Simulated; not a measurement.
# Zr2Cl4, PBE: a self-consistent calculation at fixed positions

Program: an electronic-structure code (development build), plane waves with its own PAW datasets. The cell is a known structure type with other elements put in, then strained and with its atoms displaced. It was generated, and needn't be a real material.

## Input

Lengths are in Å, energies in eV and positions fractional. Keys for the starting density, mixing and convergence are left out.

```yaml
crystal:
  lattice:
    - [0.022085, 4.398722, 4.187747]
    - [4.343847, 0.014341, 4.195492]
    - [4.391893, 4.454512, -0.033705]
  atoms:
    - { symbol: Zr, position: [0.00696, 0.016775, 0.014508] }
    - { symbol: Zr, position: [0.220377, 0.293609, 0.262554] }
    - { symbol: Cl, position: [0.64577, 0.61184, 0.622114] }
    - { symbol: Cl, position: [0.128189, 0.664102, 0.610754] }
    - { symbol: Cl, position: [0.633787, 0.64985, 0.105213] }
    - { symbol: Cl, position: [0.620908, 0.144659, 0.603647] }
kpoints:
  mp_grid: { grid: [4, 4, 4], shift: [0.5, 0.5, 0.5] }
magnetization:
  spin_polarized: false
scf:
  occupations: { method: fermi_dirac }
  lower_state_search: "off"
hamiltonian:
  pseudopotentials: { kind: paw }
  xc: pbe
basis:
  ecutwfc: 420
```

## Result

- Free energy: -12683.1414 eV per cell, -2113.8569 eV per atom (its zero depends on the PAW datasets)
- Energy extrapolated to zero smearing: -12682.9524 eV per cell
- Valence electrons: 52
- k-points at the start of the run: 32
- Spin: not polarised

Electrons near each atom are the smooth valence density's integral over a sphere (radii in Å: Zr 1.40, Cl 1.28). The spheres may overlap, only waves up to 11 Å⁻¹ are summed, and the values aren't ionic charges.

| Atom | Electrons |
|---|---|
| Zr 1 | 9.55 |
| Zr 2 | 9.55 |
| Cl 3 | 6.08 |
| Cl 4 | 6.07 |
| Cl 5 | 6.08 |
| Cl 6 | 6.08 |

Long-wave Fourier components of the smooth valence density, as its integral over the cell times exp(-iG·r), in electrons:

| h k l | d, Å | Re | Im |
|---|---|---|---|
| 0 0 1 | 5.047 | -0.32 | -2.14 |
| 1 1 1 | 4.994 | 1.31 | -0.55 |
| 0 1 0 | 4.974 | -0.71 | -0.75 |
| 1 0 0 | 4.963 | 3.08 | -0.59 |
| 1 0 1 | 4.419 | -0.50 | -1.94 |
| 0 1 1 | 4.356 | 0.18 | 1.32 |
| 1 1 0 | 4.208 | 0.45 | -0.56 |
| 1 1 2 | 3.127 | 11.6 | -3.24 |
| 1 -1 0 | 3.078 | 11.4 | 1.25 |
| 0 1 -1 | 3.062 | 11.8 | -0.25 |
| 1 0 -1 | 3.036 | 11.8 | 1.97 |
| 2 1 1 | 3.033 | 11.7 | -0.50 |
| 1 2 1 | 3.018 | 10.3 | -6.69 |
| 1 0 2 | 2.669 | 8.22 | 8.25 |

This state isn't known to be the ground state.
